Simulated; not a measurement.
# Mo4Se8Ga, LDA: a self-consistent calculation at fixed positions

Program: an electronic-structure code (development build), plane waves with its own PAW datasets. The cell is strained, with displaced atoms. It was generated, and needn't be a real material.

## Input

Lengths are in Å, energies in eV and positions fractional. Keys for the starting density, mixing and convergence are left out.

```yaml
crystal:
  lattice:
    - [-0.093003, 5.106033, 5.09489]
    - [5.236303, -0.093665, 5.095552]
    - [5.178745, 5.049137, -0.036107]
  atoms:
    - { symbol: Mo, position: [0.3846, 0.37728, 0.430738] }
    - { symbol: Mo, position: [0.809024, 0.40716, 0.400181] }
    - { symbol: Mo, position: [0.394019, 0.412274, 0.821848] }
    - { symbol: Mo, position: [0.394903, 0.801568, 0.389908] }
    - { symbol: Se, position: [0.644824, 0.620651, 0.640911] }
    - { symbol: Se, position: [0.087926, 0.644824, 0.649052] }
    - { symbol: Se, position: [0.616207, 0.654205, 0.086094] }
    - { symbol: Se, position: [0.640389, 0.080861, 0.627784] }
    - { symbol: Se, position: [0.12477, 0.143966, 0.134153] }
    - { symbol: Se, position: [0.614454, 0.130128, 0.122487] }
    - { symbol: Se, position: [0.130868, 0.136472, 0.596429] }
    - { symbol: Se, position: [0.153247, 0.579913, 0.146988] }
    - { symbol: Ga, position: [0.998593, 0.001761, 0.997438] }
kpoints:
  mp_grid: { grid: [3, 3, 3], shift: [0.5, 0.5, 0.5] }
magnetization:
  spin_polarized: false
scf:
  occupations: { method: fermi_dirac }
  lower_state_search: "off"
hamiltonian:
  pseudopotentials: { kind: paw }
  xc: lda
basis:
  ecutwfc: 420
```

## Result

- Free energy: -66150.5940 eV per cell, -5088.5072 eV per atom (its zero depends on the PAW datasets)
- Energy extrapolated to zero smearing: -66150.4757 eV per cell
- Valence electrons: 197
- k-points at the start of the run: 14
- Spin: not polarised

Electrons near each atom are the smooth valence density's integral over a sphere (radii in Å: Mo 1.40, Se 1.40, Ga 1.40). The spheres may overlap, only waves up to 11 Å⁻¹ are summed, and the values aren't ionic charges.

| Atom | Electrons |
|---|---|
| Mo 1 | 12.64 |
| Mo 2 | 12.63 |
| Mo 3 | 12.67 |
| Mo 4 | 12.65 |
| Se 5 | 15.27 |
| Se 6 | 15.16 |
| Se 7 | 15.08 |
| Se 8 | 15.08 |
| Se 9 | 15.07 |
| Se 10 | 15.07 |
| Se 11 | 15.12 |
| Se 12 | 15.10 |
| Ga 13 | 12.26 |

Long-wave Fourier components of the smooth valence density, as the integral over the cell of the density times exp(-iG·r), in electrons:

| h k l | d, Å | Re | Im |
|---|---|---|---|
| 0 1 0 | 6.019 | -12.5 | -9.51 |
| 1 0 0 | 6.017 | -10.8 | -9.79 |
| 0 0 1 | 5.932 | -11.2 | -6.96 |
| 1 1 1 | 5.876 | -9.53 | 9.91 |
| 0 1 1 | 5.252 | 9.13 | -0.57 |
| 1 0 1 | 5.123 | 5.35 | -0.01 |
| 1 1 0 | 5.113 | 9.85 | 0.10 |
| 1 -1 0 | 3.722 | 15.5 | 8.01 |
| 1 0 -1 | 3.677 | 13.2 | 0.02 |
| 1 2 1 | 3.651 | 14.6 | -10.9 |
| 0 1 -1 | 3.632 | 15.1 | 2.53 |
| 1 1 2 | 3.615 | 14.2 | 1.50 |
| 2 1 1 | 3.606 | 12.3 | 3.13 |
| 1 -1 -1 | 3.182 | 9.87 | -6.20 |

This state isn't known to be the ground state.
